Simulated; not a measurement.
# Pr2S2Br2, PBE +U with spin-orbit coupling: a self-consistent calculation at fixed positions

Program: an electronic-structure code (development build), plane waves with its own PAW datasets. The cell is a known structure type with other elements put in, at an estimated volume. It was generated, and needn't be a real material.

## Input

Lengths are in Å, energies in eV and positions fractional. Keys for the starting density, mixing and convergence are left out.

```yaml
crystal:
  lattice:
    - [4.368488, 0.0, 0.0]
    - [0.0, 4.368488, 0.0]
    - [0.0, 0.0, 8.020226]
  atoms:
    - { symbol: Pr, position: [0.25, 0.25, 0.15763], spin: 2, spin_axis: [0.0, 0.0, 1.0] }
    - { symbol: Pr, position: [0.75, 0.75, 0.84237], spin: 2, spin_axis: [0.0, 0.0, 1.0] }
    - { symbol: S, position: [0.75, 0.25, 0.0] }
    - { symbol: S, position: [0.25, 0.75, 0.0] }
    - { symbol: Br, position: [0.25, 0.25, 0.64087] }
    - { symbol: Br, position: [0.75, 0.75, 0.35913] }
kpoints:
  mp_grid: { grid: [4, 4, 3], shift: [0.5, 0.5, 0.5] }
magnetization:
  noncollinear: true
  spin_orbit: true
scf:
  occupations: { method: gaussian, width: 0.1567 }
hamiltonian:
  pseudopotentials: { kind: paw_fr }
  xc: pbe
  hubbard:
    sites: [{ species: Pr, l: f, u_eff: 6.41 }]
    projectors: all-electron-ortho-atomic
basis:
  ecutwfc: 420
```

## Result

- Free energy: -21260.6946 eV per cell, -3543.4491 eV per atom (its zero depends on the PAW datasets)
- Energy extrapolated to zero smearing: -21260.6946 eV per cell
- Valence electrons: 52
- k-points at the start of the run: 6
- Spin: spinor wavefunctions
- Total spin moment of the cell: about (0.0, 0.0, 3.5) μB

Electrons near each atom are the smooth valence density's integral over a sphere (radii in Å: Pr 1.40, S 1.32, Br 1.40). The spheres may overlap, only waves up to 11 Å⁻¹ are summed, and the values aren't ionic charges. The spin moments are the program's own, under a smooth weight round each atom that overlaps its neighbours', so an atom can show some of a neighbour's spin and they needn't add up to the total.

| Atom | Electrons | Spin moment (x, y, z), μB |
|---|---|---|
| Pr 1 | 10.61 | 0.00, 0.00, 1.61 |
| Pr 2 | 10.61 | 0.00, 0.00, 1.61 |
| S 3 | 5.83 | 0.00, 0.00, 0.01 |
| S 4 | 5.83 | 0.00, 0.00, 0.01 |
| Br 5 | 6.05 | 0.00, 0.00, -0.01 |
| Br 6 | 6.05 | 0.00, 0.00, -0.01 |

Eigenvalues of the Hubbard occupation matrices (spin and orbital together):

- Pr 1 4f: 0.01 0.01 0.01 0.01 0.01 0.01 0.02 0.02 0.02 0.02 0.03 0.03 0.99 0.99
- Pr 2 4f: 0.01 0.01 0.01 0.01 0.01 0.01 0.02 0.02 0.02 0.02 0.03 0.03 0.99 0.99

Long-wave Fourier components of the smooth valence density, as its integral over the cell times exp(-iG·r), in electrons:

| h k l | d, Å | Re | Im |
|---|---|---|---|
| 0 0 1 | 8.020 | 15.2 | 0.00 |
| 0 0 2 | 4.010 | 0.11 | 0.00 |
| 0 1 1 | 3.836 | -5.92 | 0.00 |
| 0 1 -1 | 3.836 | 5.92 | 0.00 |
| 1 0 1 | 3.836 | -5.92 | 0.00 |
| 1 0 -1 | 3.836 | 5.92 | 0.00 |
| 1 1 0 | 3.089 | -11.9 | 0.00 |
| 1 -1 0 | 3.089 | 11.9 | 0.00 |
| 0 1 2 | 2.954 | -15.6 | 0.00 |
| 0 1 -2 | 2.954 | 15.6 | 0.00 |
| 1 0 2 | 2.954 | -15.6 | 0.00 |
| 1 0 -2 | 2.954 | 15.6 | 0.00 |
| 1 1 1 | 2.883 | 2.62 | 0.00 |
| 1 1 -1 | 2.883 | 2.62 | 0.00 |

This state isn't known to be the ground state. An open f shell has many self-consistent states, and a run often ends in a higher one.
